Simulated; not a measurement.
# MnGa6Gd2, PBE: a self-consistent calculation at fixed positions

Program: an electronic-structure code (development build), plane waves with its own PAW datasets. The cell is strained, with displaced atoms. It was generated, and needn't be a real material.

## Input

Lengths are in Å, energies in eV and positions fractional. Keys for the starting density, mixing and convergence are left out.

```yaml
crystal:
  lattice:
    - [-0.140772, 4.398017, 4.429298]
    - [4.147118, -0.069261, 4.357787]
    - [4.231659, 4.411047, -0.153802]
  atoms:
    - { symbol: Mn, position: [0.501688, 0.514651, 0.513157] }
    - { symbol: Ga, position: [0.766985, 0.230479, 0.246819] }
    - { symbol: Ga, position: [0.199782, 0.770968, 0.256479] }
    - { symbol: Ga, position: [0.212439, 0.734451, 0.819561] }
    - { symbol: Ga, position: [0.81966, 0.225323, 0.753048] }
    - { symbol: Ga, position: [0.237441, 0.262111, 0.774177] }
    - { symbol: Ga, position: [0.785065, 0.779326, 0.230902] }
    - { symbol: Gd, position: [0.248696, 0.271079, 0.222188] }
    - { symbol: Gd, position: [0.761705, 0.749494, 0.728301] }
kpoints:
  mp_grid: { grid: [4, 4, 4], shift: [0.0, 0.5, 0.5] }
magnetization:
  spin_polarized: true
scf:
  occupations: { method: fermi_dirac }
hamiltonian:
  pseudopotentials: { kind: paw }
  xc: pbe
basis:
  ecutwfc: 420
```

## Result

- Free energy: -45264.9050 eV per cell, -5029.4339 eV per atom (its zero depends on the PAW datasets)
- Energy extrapolated to zero smearing: -45264.8428 eV per cell
- Valence electrons: 129
- k-points at the start of the run: 32
- Spin: collinear
- Total spin moment of the cell: about 16.1 μB

Electrons near each atom are the smooth valence density's integral over a sphere (radii in Å: Mn 1.40, Ga 1.40, Gd 1.40). The spheres may overlap, only waves up to 11 Å⁻¹ are summed, and the values aren't ionic charges. The spin moments are the program's own, from other spheres that don't overlap.

| Atom | Electrons | Spin moment, μB |
|---|---|---|
| Mn 1 | 14.81 | 2.15 |
| Ga 2 | 12.11 | -0.03 |
| Ga 3 | 12.15 | -0.03 |
| Ga 4 | 12.24 | -0.02 |
| Ga 5 | 12.05 | -0.02 |
| Ga 6 | 12.14 | -0.02 |
| Ga 7 | 12.20 | -0.03 |
| Gd 8 | 15.82 | 6.88 |
| Gd 9 | 15.79 | 6.91 |

Long-wave Fourier components of the smooth valence density, as its integral over the cell times exp(-iG·r), in electrons:

| h k l | d, Å | Re | Im |
|---|---|---|---|
| 0 0 1 | 5.160 | -4.74 | 0.06 |
| 1 0 0 | 5.144 | 3.53 | -0.40 |
| 0 1 0 | 5.028 | -10.3 | 1.24 |
| 1 1 1 | 4.924 | -4.61 | 1.65 |
| 1 1 0 | 4.465 | 6.77 | 8.26 |
| 1 0 1 | 4.438 | 8.40 | -7.65 |
| 0 1 1 | 4.255 | 7.27 | -6.04 |
| 0 1 -1 | 3.178 | 12.5 | 2.20 |
| 1 0 -1 | 3.163 | 14.9 | -7.52 |
| 2 1 1 | 3.118 | 17.8 | 6.35 |
| 1 -1 0 | 3.093 | 16.0 | 4.63 |
| 1 1 2 | 3.051 | 13.6 | 3.63 |
| 1 2 1 | 3.004 | 13.7 | 0.55 |
| 1 1 -1 | 2.730 | -14.4 | 3.93 |

This state isn't known to be the ground state.
